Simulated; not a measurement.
# Bi2Cl6, CAM-B3LYP: a self-consistent calculation at fixed positions

Program: an electronic-structure code (development build), plane waves with its own PAW datasets. The cell is a known structure type with other elements put in, then strained and with its atoms displaced. It was generated, and needn't be a real material.

## Input

Lengths are in Å, energies in eV and positions fractional. Keys for the starting density, mixing and convergence are left out.

```yaml
crystal:
  lattice:
    - [5.253337, -0.015015, -0.037646]
    - [0.832682, 5.421322, -0.00081]
    - [1.575448, 2.311485, 7.602584]
  atoms:
    - { symbol: Bi, position: [0.209697, 0.470708, 0.189118] }
    - { symbol: Bi, position: [0.835251, 0.511016, 0.793811] }
    - { symbol: Cl, position: [0.865787, 0.222914, 0.145922] }
    - { symbol: Cl, position: [0.125107, 0.800684, 0.855202] }
    - { symbol: Cl, position: [0.245346, 0.239051, 0.481725] }
    - { symbol: Cl, position: [0.742225, 0.802081, 0.566231] }
    - { symbol: Cl, position: [0.450762, 0.799597, 0.201505] }
    - { symbol: Cl, position: [0.589989, 0.187305, 0.779862] }
kpoints:
  mp_grid: { grid: [2, 2, 2], shift: [0, 0, 0] }
magnetization:
  spin_polarized: false
scf:
  occupations: { method: gaussian, width: 0.0181 }
hamiltonian:
  pseudopotentials: { kind: paw }
  xc: cam_b3lyp
basis:
  ecutwfc: 420
```

## Result

The hybrid ran on the mesh above. Its free energy and density were then corrected to a 4×4×3 mesh, by adding the change that a BLYP run showed between the two meshes.

- Free energy: -31375.1869 eV per cell, -3921.8984 eV per atom (its zero depends on the PAW datasets)
- Valence electrons: 72
- k-points at the start of the run: 8
- Spin: not polarised

Electrons near each atom are the smooth valence density's integral over a sphere (radii in Å: Bi 1.40, Cl 1.28). The spheres may overlap, only waves up to 11 Å⁻¹ are summed, and the values aren't ionic charges.

| Atom | Electrons |
|---|---|
| Bi 1 | 12.71 |
| Bi 2 | 12.97 |
| Cl 3 | 6.29 |
| Cl 4 | 6.29 |
| Cl 5 | 6.28 |
| Cl 6 | 6.46 |
| Cl 7 | 6.28 |
| Cl 8 | 6.31 |

Long-wave Fourier components of the smooth valence density, as its integral over the cell times exp(-iG·r), in electrons:

| h k l | d, Å | Re | Im |
|---|---|---|---|
| 0 0 1 | 7.612 | 7.21 | 2.48 |
| 0 1 0 | 5.188 | -13.9 | -1.72 |
| 1 0 0 | 5.136 | 6.18 | 0.24 |
| 0 1 1 | 5.023 | -10.5 | 1.87 |
| 1 0 1 | 4.588 | -14.8 | 2.53 |
| 1 1 1 | 3.997 | 13.4 | -2.23 |
| 1 0 -1 | 3.990 | 22.4 | -3.81 |
| 1 1 0 | 3.841 | -9.45 | 1.12 |
| 0 0 2 | 3.806 | -17.7 | -4.80 |
| 0 1 -1 | 3.801 | -2.31 | -0.44 |
| 0 1 2 | 3.612 | 10.7 | 0.66 |
| 1 -1 0 | 3.484 | -7.09 | 2.90 |
| 1 0 2 | 3.303 | -1.73 | -0.51 |
| 1 1 2 | 3.298 | 0.09 | 2.78 |

This state isn't known to be the ground state.
